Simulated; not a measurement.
# Pt4Hg2Se5S, r2SCAN: a self-consistent calculation at fixed positions

Program: an electronic-structure code (development build), plane waves with its own PAW datasets. The cell is a crystal's, with a point defect. It was generated, and needn't be a real material.

## Input

Lengths are in Å, energies in eV and positions fractional. Keys for the starting density, mixing and convergence are left out.

```yaml
crystal:
  lattice:
    - [7.25259, -0.019002, -0.002634]
    - [-0.019002, 7.280236, -0.014724]
    - [-0.001898, -0.010612, 5.334755]
  atoms:
    - { symbol: Pt, position: [0.005672, 0.011074, 0.023424] }
    - { symbol: Pt, position: [0.51694, 0.028602, 0.009181] }
    - { symbol: Pt, position: [0.992589, 0.489824, 0.988466] }
    - { symbol: Pt, position: [0.495731, 0.504728, 0.962696] }
    - { symbol: Hg, position: [0.344465, 0.654151, 0.342971] }
    - { symbol: Hg, position: [0.663867, 0.326952, 0.680188] }
    - { symbol: Se, position: [0.803505, 0.167688, 0.253013] }
    - { symbol: S, position: [0.838667, 0.641675, 0.285096] }
    - { symbol: Se, position: [0.356759, 0.178215, 0.261792] }
    - { symbol: Se, position: [0.201493, 0.830902, 0.732477] }
    - { symbol: Se, position: [0.632615, 0.804283, 0.763412] }
    - { symbol: Se, position: [0.167345, 0.353614, 0.77315] }
kpoints:
  mp_grid: { grid: [3, 3, 4], shift: [0.0, 0.5, 0.0] }
magnetization:
  spin_polarized: false
scf:
  occupations: { method: fermi_dirac }
  lower_state_search: "off"
hamiltonian:
  pseudopotentials: { kind: paw }
  xc: r2scan
basis:
  ecutwfc: 500
```

## Result

- Free energy: -106092.1399 eV per cell, -8841.0117 eV per atom (its zero depends on the PAW datasets)
- Energy extrapolated to zero smearing: -106092.0054 eV per cell
- Valence electrons: 198
- k-points at the start of the run: 19
- Spin: not polarised

Electrons near each atom are the smooth valence density's integral over a sphere (radii in Å: Pt 1.40, Hg 1.40, Se 1.40, S 1.32). The spheres may overlap, only waves up to 11 Å⁻¹ are summed, and the values aren't ionic charges.

| Atom | Electrons |
|---|---|
| Pt 1 | 16.95 |
| Pt 2 | 17.39 |
| Pt 3 | 17.50 |
| Pt 4 | 17.03 |
| Hg 5 | 18.58 |
| Hg 6 | 18.74 |
| Se 7 | 15.14 |
| S 8 | 5.23 |
| Se 9 | 15.36 |
| Se 10 | 14.90 |
| Se 11 | 15.08 |
| Se 12 | 15.69 |

Long-wave Fourier components of the smooth valence density, as its integral over the cell times exp(-iG·r), in electrons:

| h k l | d, Å | Re | Im |
|---|---|---|---|
| 0 1 0 | 7.280 | -5.44 | -12.7 |
| 1 0 0 | 7.253 | -19.2 | -7.20 |
| 0 0 1 | 5.335 | 42.8 | 11.9 |
| 1 -1 0 | 5.152 | -13.9 | 10.2 |
| 1 1 0 | 5.125 | 16.9 | 0.69 |
| 0 1 -1 | 4.311 | 16.6 | 6.51 |
| 1 0 -1 | 4.299 | 11.9 | 3.23 |
| 1 0 1 | 4.296 | 4.72 | 2.80 |
| 0 1 1 | 4.295 | -3.66 | -19.5 |
| 1 -1 1 | 3.710 | 11.6 | 5.43 |
| 1 1 -1 | 3.702 | -25.9 | 6.48 |
| 1 -1 -1 | 3.701 | 2.76 | 1.06 |
| 1 1 1 | 3.689 | -7.06 | -5.73 |
| 0 2 0 | 3.640 | 2.94 | -0.56 |

This state isn't known to be the ground state.
